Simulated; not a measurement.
# Au2Pb3Ag, PBE: a self-consistent calculation at fixed positions

Program: an electronic-structure code (development build), plane waves with its own PAW datasets. The cell is a crystal's, with a point defect. It was generated, and needn't be a real material.

## Input

Lengths are in Å, energies in eV and positions fractional. Keys for the starting density, mixing and convergence are left out.

```yaml
crystal:
  lattice:
    - [-3.441081, 3.507294, 2.949862]
    - [3.43308, -3.512227, 2.946257]
    - [3.418659, 3.489804, -2.955656]
  atoms:
    - { symbol: Au, position: [0.249042, 0.258134, 0.001497] }
    - { symbol: Au, position: [0.73351, 0.709343, 0.989849] }
    - { symbol: Pb, position: [0.655649, 0.143658, 0.81357] }
    - { symbol: Pb, position: [0.158332, 0.29421, 0.514814] }
    - { symbol: Pb, position: [0.3305, 0.859859, 0.199833] }
    - { symbol: Ag, position: [0.811433, 0.623543, 0.469543] }
kpoints:
  mp_grid: { grid: [4, 4, 4], shift: [0.5, 0.0, 0.0] }
magnetization:
  spin_polarized: false
scf:
  occupations: { method: fermi_dirac }
  lower_state_search: "off"
hamiltonian:
  pseudopotentials: { kind: paw }
  xc: pbe
basis:
  ecutwfc: 420
```

## Result

- Free energy: -69607.9923 eV per cell, -11601.3321 eV per atom (its zero depends on the PAW datasets)
- Energy extrapolated to zero smearing: -69607.9507 eV per cell
- Valence electrons: 99
- k-points at the start of the run: 32
- Spin: not polarised

Electrons near each atom are the smooth valence density's integral over a sphere (radii in Å: Au 1.40, Pb 1.40, Ag 1.40). The spheres may overlap, only waves up to 11 Å⁻¹ are summed, and the values aren't ionic charges.

| Atom | Electrons |
|---|---|
| Au 1 | 17.89 |
| Au 2 | 17.88 |
| Pb 3 | 12.03 |
| Pb 4 | 12.04 |
| Pb 5 | 12.03 |
| Ag 6 | 17.94 |

Long-wave Fourier components of the smooth valence density, as its integral over the cell times exp(-iG·r), in electrons:

| h k l | d, Å | Re | Im |
|---|---|---|---|
| 1 -1 0 | 4.911 | 23.1 | -9.44 |
| 0 0 1 | 4.880 | 12.3 | -1.53 |
| 0 1 -1 | 4.513 | -3.18 | -3.41 |
| 1 0 0 | 4.505 | -0.69 | 5.36 |
| 1 0 -1 | 4.475 | -2.68 | -4.01 |
| 0 1 0 | 4.463 | -5.71 | 0.52 |
| 1 -1 1 | 3.498 | 4.40 | 5.07 |
| 1 -1 -1 | 3.426 | 14.2 | 4.33 |
| 1 1 -1 | 2.948 | 11.0 | 3.63 |
| 1 -2 1 | 2.761 | 18.1 | -5.23 |
| 2 -1 0 | 2.760 | 25.4 | -0.34 |
| 0 1 -2 | 2.752 | -20.4 | 3.03 |
| 1 0 1 | 2.746 | -20.5 | -5.76 |
| 2 -1 -1 | 2.735 | -25.8 | 1.12 |

This state isn't known to be the ground state.
